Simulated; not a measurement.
# Si4Dy2, PBE +U: a self-consistent calculation at fixed positions

Program: an electronic-structure code (development build), plane waves with its own PAW datasets. The cell is a known structure type with other elements put in, at an estimated volume. It was generated, and needn't be a real material.

## Input

Lengths are in Å, energies in eV and positions fractional. Keys for the starting density, mixing and convergence are left out.

```yaml
crystal:
  lattice:
    - [7.74263638, 0.0, 0.0]
    - [-1.9356591, 3.35266294, 0.0]
    - [0.0, 0.0, 4.17376546]
  atoms:
    - { symbol: Si, position: [0.16665, 0.6667, 0.5], spin: 0.0 }
    - { symbol: Si, position: [0.66665, 0.6667, 0.5], spin: 0.0 }
    - { symbol: Si, position: [0.3333, 0.3333, 0.5], spin: 0.0 }
    - { symbol: Si, position: [0.8333, 0.3333, 0.5], spin: 0.0 }
    - { symbol: Dy, position: [0.0, 0.0, 0.0], spin: 5.0 }
    - { symbol: Dy, position: [0.5, 0.0, 0.0], spin: -5.0 }
kpoints:
  mp_grid: { grid: [3, 5, 4], shift: [0.0, 0.5, 0.0] }
magnetization:
  spin_polarized: true
scf:
  occupations: { method: fermi_dirac, width: 0.034 }
hamiltonian:
  pseudopotentials: { kind: paw }
  xc: pbe
  hubbard:
    projectors: all-electron-ortho-atomic
    sites: [{ species: Dy, l: f, u_eff: 7.1 }]
basis:
  ecutwfc: 420
```

## Result

- Free energy: -23755.2964 eV per cell, -3959.2161 eV per atom (its zero depends on the PAW datasets)
- Energy extrapolated to zero smearing: -23755.2922 eV per cell
- Valence electrons: 56
- k-points at the start of the run: 24
- Spin: collinear
- Total spin moment of the cell: about 0.0 μB

Electrons near each atom are the smooth valence density's integral over a sphere (radii in Å: Si 1.40, Dy 1.40). The spheres may overlap, only waves up to 11 Å⁻¹ are summed, and the values aren't ionic charges. The spin moments are the program's own, from other spheres that don't overlap.

| Atom | Electrons | Spin moment, μB |
|---|---|---|
| Si 1 | 3.89 | -0.01 |
| Si 2 | 3.89 | 0.01 |
| Si 3 | 3.89 | 0.01 |
| Si 4 | 3.89 | -0.01 |
| Dy 5 | 17.82 | 5.07 |
| Dy 6 | 17.82 | -5.07 |

Long-wave Fourier components of the smooth valence density, as the integral over the cell of the density times exp(-iG·r), in electrons:

| h k l | d, Å | Re | Im |
|---|---|---|---|
| 0 0 1 | 4.174 | 22.0 | 0.00 |
| 0 1 0 | 3.353 | 24.0 | 0.00 |
| 2 -1 0 | 3.353 | 24.0 | 0.00 |
| 2 0 0 | 3.353 | 24.0 | 0.00 |
| 0 1 1 | 2.614 | 23.7 | 0.00 |
| 0 1 -1 | 2.614 | 23.7 | 0.00 |
| 2 -1 1 | 2.614 | 23.7 | 0.00 |
| 2 -1 -1 | 2.614 | 23.7 | 0.00 |
| 2 0 1 | 2.614 | 23.6 | 0.00 |
| 2 0 -1 | 2.614 | 23.6 | 0.00 |
| 0 0 2 | 2.087 | 18.2 | 0.00 |
| 2 -2 0 | 1.936 | 16.2 | 0.00 |
| 2 1 0 | 1.936 | 16.1 | 0.00 |
| 4 -1 0 | 1.936 | 16.1 | 0.00 |

This state isn't known to be the ground state. An open f shell has many self-consistent states, and a run often ends in a higher one.
